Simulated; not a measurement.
# Cl6Cs2NaSm, PBE: a self-consistent calculation at fixed positions

Program: an electronic-structure code (development build), plane waves with its own PAW datasets. The cell is a known structure type with other elements put in, at an estimated volume. It was generated, and needn't be a real material.

## Input

Lengths are in Å, energies in eV and positions fractional. Keys for the starting density, mixing and convergence are left out.

```yaml
crystal:
  lattice:
    - [0.0, 5.42338448, 5.42338448]
    - [5.42338448, 0.0, 5.42338448]
    - [5.42338448, 5.42338448, 0.0]
  atoms:
    - { symbol: Cl, position: [0.75, 0.25, 0.25] }
    - { symbol: Cl, position: [0.25, 0.75, 0.25] }
    - { symbol: Cl, position: [0.25, 0.75, 0.75] }
    - { symbol: Cl, position: [0.75, 0.25, 0.75] }
    - { symbol: Cl, position: [0.25, 0.25, 0.75] }
    - { symbol: Cl, position: [0.75, 0.75, 0.25] }
    - { symbol: Cs, position: [0.25, 0.25, 0.25] }
    - { symbol: Cs, position: [0.75, 0.75, 0.75] }
    - { symbol: Na, position: [0.5, 0.5, 0.5] }
    - { symbol: Sm, position: [0.0, 0.0, 0.0], spin: 5.0 }
kpoints:
  mp_grid: { grid: [3, 3, 3], shift: [0.0, 0.0, 0.0] }
magnetization:
  spin_polarized: true
scf:
  occupations: { method: fermi_dirac }
hamiltonian:
  pseudopotentials: { kind: paw }
  xc: pbe
basis:
  ecutwfc: 420
```

## Result

- Free energy: -27570.0227 eV per cell, -2757.0023 eV per atom (its zero depends on the PAW datasets)
- Energy extrapolated to zero smearing: -27569.9264 eV per cell
- Valence electrons: 85
- k-points at the start of the run: 14 (the crystal's symmetry wasn't imposed)
- Spin: collinear
- Total spin moment of the cell: about 5.0 μB

Electrons near each atom are the smooth valence density's integral over a sphere (radii in Å: Cl 1.28, Cs 1.40, Na 1.40, Sm 1.40). The spheres may overlap, only waves up to 11 Å⁻¹ are summed, and the values aren't ionic charges. The spin moments are the program's own, from other spheres that don't overlap.

| Atom | Electrons | Spin moment, μB |
|---|---|---|
| Cl 1 | 6.23 | -0.03 |
| Cl 2 | 6.23 | -0.03 |
| Cl 3 | 6.23 | -0.03 |
| Cl 4 | 6.23 | -0.03 |
| Cl 5 | 6.23 | -0.03 |
| Cl 6 | 6.23 | -0.03 |
| Cs 7 | 6.68 | 0.00 |
| Cs 8 | 6.68 | 0.00 |
| Na 9 | 8.32 | 0.00 |
| Sm 10 | 13.60 | 5.10 |

Long-wave Fourier components of the smooth valence density, as its integral over the cell times exp(-iG·r), in electrons:

| h k l | d, Å | Re | Im |
|---|---|---|---|
| 0 0 1 | 6.262 | 5.18 | 0.00 |
| 0 1 0 | 6.262 | 5.18 | 0.00 |
| 1 0 0 | 6.262 | 5.18 | 0.00 |
| 1 1 1 | 6.262 | 5.18 | 0.00 |
| 0 1 1 | 5.423 | 19.8 | 0.00 |
| 1 0 1 | 5.423 | 19.8 | 0.00 |
| 1 1 0 | 5.423 | 19.8 | 0.00 |
| 0 1 -1 | 3.835 | 17.2 | 0.00 |
| 1 0 -1 | 3.835 | 17.2 | 0.00 |
| 1 1 2 | 3.835 | 17.2 | 0.00 |
| 1 2 1 | 3.835 | 17.2 | 0.00 |
| 1 -1 0 | 3.835 | 17.2 | 0.00 |
| 2 1 1 | 3.835 | 17.2 | 0.00 |
| 0 1 2 | 3.270 | 2.45 | 0.00 |

This state isn't known to be the ground state. An open f shell has many self-consistent states, and a run often ends in a higher one.
